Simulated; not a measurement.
# Rb3Au2Sb2, a composed functional: a self-consistent calculation at fixed positions

Program: an electronic-structure code (development build), plane waves with its own PAW datasets. The cell is a crystal's, with a point defect. It was generated, and needn't be a real material.

## Input

Lengths are in Å, energies in eV and positions fractional. Keys for the starting density, mixing and convergence are left out.

```yaml
crystal:
  lattice:
    - [3.302878, 5.608239, 0.299093]
    - [-2.818992, 5.328867, 0.055292]
    - [-2.706707, 1.912758, 6.955798]
  atoms:
    - { symbol: Rb, position: [0.535962, 0.02468, 0.507091] }
    - { symbol: Rb, position: [0.062395, 0.851264, 0.255848] }
    - { symbol: Rb, position: [0.902066, 0.230687, 0.743531] }
    - { symbol: Au, position: [0.463788, 0.54954, 0.964969] }
    - { symbol: Au, position: [0.020177, 0.500055, 0.017884] }
    - { symbol: Sb, position: [0.216976, 0.519587, 0.742568] }
    - { symbol: Sb, position: [0.745659, 0.500293, 0.234057] }
kpoints:
  mp_grid: { grid: [2, 2, 2], shift: [0, 0, 0] }
magnetization:
  spin_polarized: false
scf:
  occupations: { method: fermi_dirac }
hamiltonian:
  pseudopotentials: { kind: paw }
  xc:
    exchange: hjs_pbesol
    correlation: pbesol
    exx: { coeff: 0.326, omega: 0.223 }
basis:
  ecutwfc: 420
```

## Result

The hybrid ran on the mesh above. Its free energy and density were then corrected to a 4×4×3 mesh, by adding the change that a PBEsol run showed between the two meshes.

- Free energy: -48715.3106 eV per cell, -6959.3301 eV per atom (its zero depends on the PAW datasets)
- Valence electrons: 95
- k-points at the start of the run: 8
- Spin: not polarised

Electrons near each atom are the smooth valence density's integral over a sphere (radii in Å: Rb 1.40, Au 1.40, Sb 1.40). The spheres may overlap, only waves up to 11 Å⁻¹ are summed, and the values aren't ionic charges.

| Atom | Electrons |
|---|---|
| Rb 1 | 7.46 |
| Rb 2 | 7.50 |
| Rb 3 | 7.50 |
| Au 4 | 17.92 |
| Au 5 | 18.21 |
| Sb 6 | 13.40 |
| Sb 7 | 13.36 |

Long-wave Fourier components of the smooth valence density, as its integral over the cell times exp(-iG·r), in electrons:

| h k l | d, Å | Re | Im |
|---|---|---|---|
| 0 0 1 | 6.993 | 26.8 | 2.23 |
| 1 0 0 | 5.473 | 7.71 | -2.62 |
| 1 1 0 | 5.195 | 3.37 | 1.60 |
| 1 1 1 | 4.955 | -10.3 | -0.99 |
| 0 1 1 | 4.945 | -28.4 | 1.47 |
| 1 0 -1 | 4.700 | -11.9 | -1.88 |
| 0 1 0 | 4.673 | -43.2 | 4.09 |
| 1 0 1 | 4.003 | 22.0 | -7.64 |
| 1 1 -1 | 3.669 | 18.0 | -4.98 |
| 0 1 2 | 3.606 | -5.73 | 2.88 |
| 0 0 2 | 3.496 | 0.12 | -0.72 |
| 1 1 2 | 3.424 | -12.4 | 12.3 |
| 0 1 -1 | 3.304 | -35.9 | 7.67 |
| 2 1 0 | 3.243 | 6.65 | 1.70 |

This state isn't known to be the ground state.
